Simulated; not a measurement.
# Ba2Cu2Ge2H2, PBE: a self-consistent calculation at fixed positions

Program: an electronic-structure code (development build), plane waves with its own PAW datasets. The cell is a known structure type with other elements put in, at an estimated volume. It was generated, and needn't be a real material.

## Input

Lengths are in Å, energies in eV and positions fractional. Keys for the starting density, mixing and convergence are left out.

```yaml
crystal:
  lattice:
    - [0.0, 7.59770447, 0.0]
    - [4.38653977, 0.0, 0.0]
    - [0.0, 0.0, 5.26612054]
  atoms:
    - { symbol: Ba, position: [0.0, 0.0, 0.0] }
    - { symbol: Ba, position: [0.5, 0.5, 0.0] }
    - { symbol: Cu, position: [0.166665, 0.500005, 0.5395] }
    - { symbol: Cu, position: [0.666665, 5.0e-06, 0.5395] }
    - { symbol: Ge, position: [0.333335, 0.999995, 0.4551] }
    - { symbol: Ge, position: [0.833335, 0.499995, 0.4551] }
    - { symbol: H, position: [0.166665, 0.500005, 0.8703] }
    - { symbol: H, position: [0.666665, 5.0e-06, 0.8703] }
kpoints:
  mp_grid: { grid: [3, 4, 4], shift: [0.5, 0.5, 0.0] }
magnetization:
  spin_polarized: true
  magnetic_field: 12.81
scf:
  occupations: { method: fermi_dirac }
hamiltonian:
  pseudopotentials: { kind: paw }
  xc: pbe
basis:
  ecutwfc: 420
```

## Result

- Free energy: -33772.8705 eV per cell, -4221.6088 eV per atom (its zero depends on the PAW datasets)
- Energy extrapolated to zero smearing: -33772.7484 eV per cell
- Valence electrons: 88
- k-points at the start of the run: 14
- Spin: collinear, with every site's spin moment under 0.01 μB

Electrons near each atom are the smooth valence density's integral over a sphere (radii in Å: Ba 1.40, Cu 1.40, Ge 1.40, H 0.66). The spheres may overlap, only waves up to 11 Å⁻¹ are summed, and the values aren't ionic charges.

| Atom | Electrons |
|---|---|
| Ba 1 | 7.36 |
| Ba 2 | 7.36 |
| Cu 3 | 18.48 |
| Cu 4 | 18.48 |
| Ge 5 | 12.79 |
| Ge 6 | 12.79 |
| H 7 | 0.64 |
| H 8 | 0.64 |

Long-wave Fourier components of the smooth valence density, as its integral over the cell times exp(-iG·r), in electrons:

| h k l | d, Å | Re | Im |
|---|---|---|---|
| 0 0 1 | 5.266 | -42.3 | 2.98 |
| 1 1 0 | 3.799 | -17.8 | 10.2 |
| 1 -1 0 | 3.799 | -17.8 | 10.2 |
| 2 0 0 | 3.799 | -17.8 | -10.2 |
| 1 1 1 | 3.081 | 18.4 | -8.89 |
| 1 1 -1 | 3.081 | 42.2 | -6.08 |
| 1 -1 1 | 3.081 | 18.4 | -8.89 |
| 1 -1 -1 | 3.081 | 42.2 | -6.08 |
| 2 0 1 | 3.081 | 42.2 | 6.07 |
| 2 0 -1 | 3.081 | 18.3 | 8.89 |
| 0 0 2 | 2.633 | 43.9 | -2.07 |
| 0 2 0 | 2.193 | 43.8 | 0.00 |
| 3 1 0 | 2.193 | 43.8 | 0.00 |
| 3 -1 0 | 2.193 | 43.8 | 0.00 |

This state isn't known to be the ground state.
